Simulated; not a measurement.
# Ag4Sc, r2SCAN: a self-consistent calculation at fixed positions

Program: an electronic-structure code (development build), plane waves with its own PAW datasets. The cell matches entry 2105374 of the Crystallography Open Database, at 1.038 times its volume per atom.

## Input

Lengths are in Å, energies in eV and positions fractional. Keys for the starting density, mixing and convergence are left out.

```yaml
crystal:
  lattice:
    - [0.0, 0.0, 4.119977]
    - [3.328507, -3.328507, 2.059989]
    - [3.328507, 3.328507, -2.059989]
  atoms:
    - { symbol: Ag, position: [0.4, 0.8, 0.6] }
    - { symbol: Ag, position: [0.2, 0.4, 0.8] }
    - { symbol: Ag, position: [0.6, 0.2, 0.4] }
    - { symbol: Ag, position: [0.8, 0.6, 0.2] }
    - { symbol: Sc, position: [0.0, 0.0, 0.0] }
kpoints:
  mp_grid: { grid: [5, 4, 4], shift: [0.5, 0.5, 0.5] }
magnetization:
  spin_polarized: false
scf:
  occupations: { method: gaussian, width: 0.098 }
  lower_state_search: "off"
hamiltonian:
  pseudopotentials: { kind: paw }
  xc: r2scan
basis:
  ecutwfc: 500
```

## Result

- Free energy: -32557.3321 eV per cell, -6511.4664 eV per atom (its zero depends on the PAW datasets)
- Energy extrapolated to zero smearing: -32557.3270 eV per cell
- Valence electrons: 87
- k-points at the start of the run: 40
- Spin: not polarised

Electrons near each atom are the smooth valence density's integral over a sphere (radii in Å: Ag 1.40, Sc 1.40). The spheres may overlap, only waves up to 11 Å⁻¹ are summed, and the values aren't ionic charges.

| Atom | Electrons |
|---|---|
| Ag 1 | 18.13 |
| Ag 2 | 18.13 |
| Ag 3 | 18.13 |
| Ag 4 | 18.13 |
| Sc 5 | 9.43 |

Long-wave Fourier components of the smooth valence density, as its integral over the cell times exp(-iG·r), in electrons:

| h k l | d, Å | Re | Im |
|---|---|---|---|
| 0 1 0 | 4.707 | -7.51 | 0.00 |
| 0 0 1 | 4.707 | -7.51 | 0.00 |
| 1 0 0 | 3.503 | -6.98 | 0.00 |
| 1 1 0 | 3.503 | -6.98 | 0.00 |
| 1 0 -1 | 3.503 | -6.98 | 0.00 |
| 1 1 -1 | 3.503 | -6.98 | 0.00 |
| 0 1 1 | 3.329 | -6.81 | 0.00 |
| 0 1 -1 | 3.329 | -6.81 | 0.00 |
| 1 0 1 | 2.413 | 46.8 | 0.00 |
| 1 2 0 | 2.413 | 46.8 | 0.00 |
| 1 -1 0 | 2.413 | -5.33 | 0.00 |
| 1 1 1 | 2.413 | -5.33 | 0.00 |
| 1 2 -1 | 2.413 | -5.33 | 0.00 |
| 1 -1 -1 | 2.413 | 46.8 | 0.00 |

This state isn't known to be the ground state.
